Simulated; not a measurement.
# Cd4Os4Eu4, r2SCAN: a self-consistent calculation at fixed positions

Program: an electronic-structure code (development build), plane waves with its own PAW datasets. The cell is a known structure type with other elements put in, at an estimated volume. It was generated, and needn't be a real material.

## Input

Lengths are in Å, energies in eV and positions fractional. Keys for the starting density, mixing and convergence are left out.

```yaml
crystal:
  lattice:
    - [7.431606, 0.0, 0.0]
    - [0.0, 4.381848, 0.0]
    - [0.0, 0.0, 8.60528]
  atoms:
    - { symbol: Cd, position: [0.14035, 0.25, 0.06277] }
    - { symbol: Cd, position: [0.35965, 0.75, 0.56277] }
    - { symbol: Cd, position: [0.64035, 0.25, 0.43723] }
    - { symbol: Cd, position: [0.85965, 0.75, 0.93723] }
    - { symbol: Os, position: [0.2651, 0.25, 0.37271] }
    - { symbol: Os, position: [0.2349, 0.75, 0.87271] }
    - { symbol: Os, position: [0.7651, 0.25, 0.12729] }
    - { symbol: Os, position: [0.7349, 0.75, 0.62729] }
    - { symbol: Eu, position: [0.033, 0.25, 0.68027] }
    - { symbol: Eu, position: [0.467, 0.75, 0.18027] }
    - { symbol: Eu, position: [0.533, 0.25, 0.81973] }
    - { symbol: Eu, position: [0.967, 0.75, 0.31973] }
kpoints:
  mp_grid: { grid: [3, 4, 2], shift: [0.5, 0.0, 0.5] }
magnetization:
  spin_polarized: false
scf:
  occupations: { method: fermi_dirac }
  lower_state_search: standard
hamiltonian:
  pseudopotentials: { kind: paw }
  xc: r2scan
basis:
  ecutwfc: 500
```

## Result

- Free energy: -113751.8889 eV per cell, -9479.3241 eV per atom (its zero depends on the PAW datasets)
- Energy extrapolated to zero smearing: -113751.6872 eV per cell
- Valence electrons: 212
- k-points at the start of the run: 6
- Spin: not polarised

Electrons near each atom are the smooth valence density's integral over a sphere (radii in Å: Cd 1.40, Os 1.40, Eu 1.40). The spheres may overlap, only waves up to 11 Å⁻¹ are summed, and the values aren't ionic charges.

| Atom | Electrons |
|---|---|
| Cd 1 | 18.89 |
| Cd 2 | 18.89 |
| Cd 3 | 18.89 |
| Cd 4 | 18.89 |
| Os 5 | 14.72 |
| Os 6 | 14.72 |
| Os 7 | 14.72 |
| Os 8 | 14.72 |
| Eu 9 | 14.66 |
| Eu 10 | 14.66 |
| Eu 11 | 14.66 |
| Eu 12 | 14.66 |

Long-wave Fourier components of the smooth valence density, as its integral over the cell times exp(-iG·r), in electrons:

| h k l | d, Å | Re | Im |
|---|---|---|---|
| 1 0 1 | 5.625 | 21.7 | 0.00 |
| 1 0 -1 | 5.625 | 21.7 | 0.00 |
| 0 0 2 | 4.303 | 12.6 | 0.00 |
| 0 1 1 | 3.905 | -14.5 | 0.00 |
| 0 1 -1 | 3.905 | 14.5 | 0.00 |
| 1 0 2 | 3.724 | 3.44 | 0.00 |
| 1 0 -2 | 3.724 | -3.44 | 0.00 |
| 2 0 0 | 3.716 | -13.8 | 0.00 |
| 1 1 1 | 3.457 | -9.22 | 0.00 |
| 1 1 -1 | 3.457 | -9.22 | 0.00 |
| 1 -1 1 | 3.457 | 9.22 | 0.00 |
| 1 -1 -1 | 3.457 | 9.22 | 0.00 |
| 2 0 1 | 3.411 | -0.96 | 0.00 |
| 2 0 -1 | 3.411 | 0.96 | 0.00 |

This state isn't known to be the ground state.
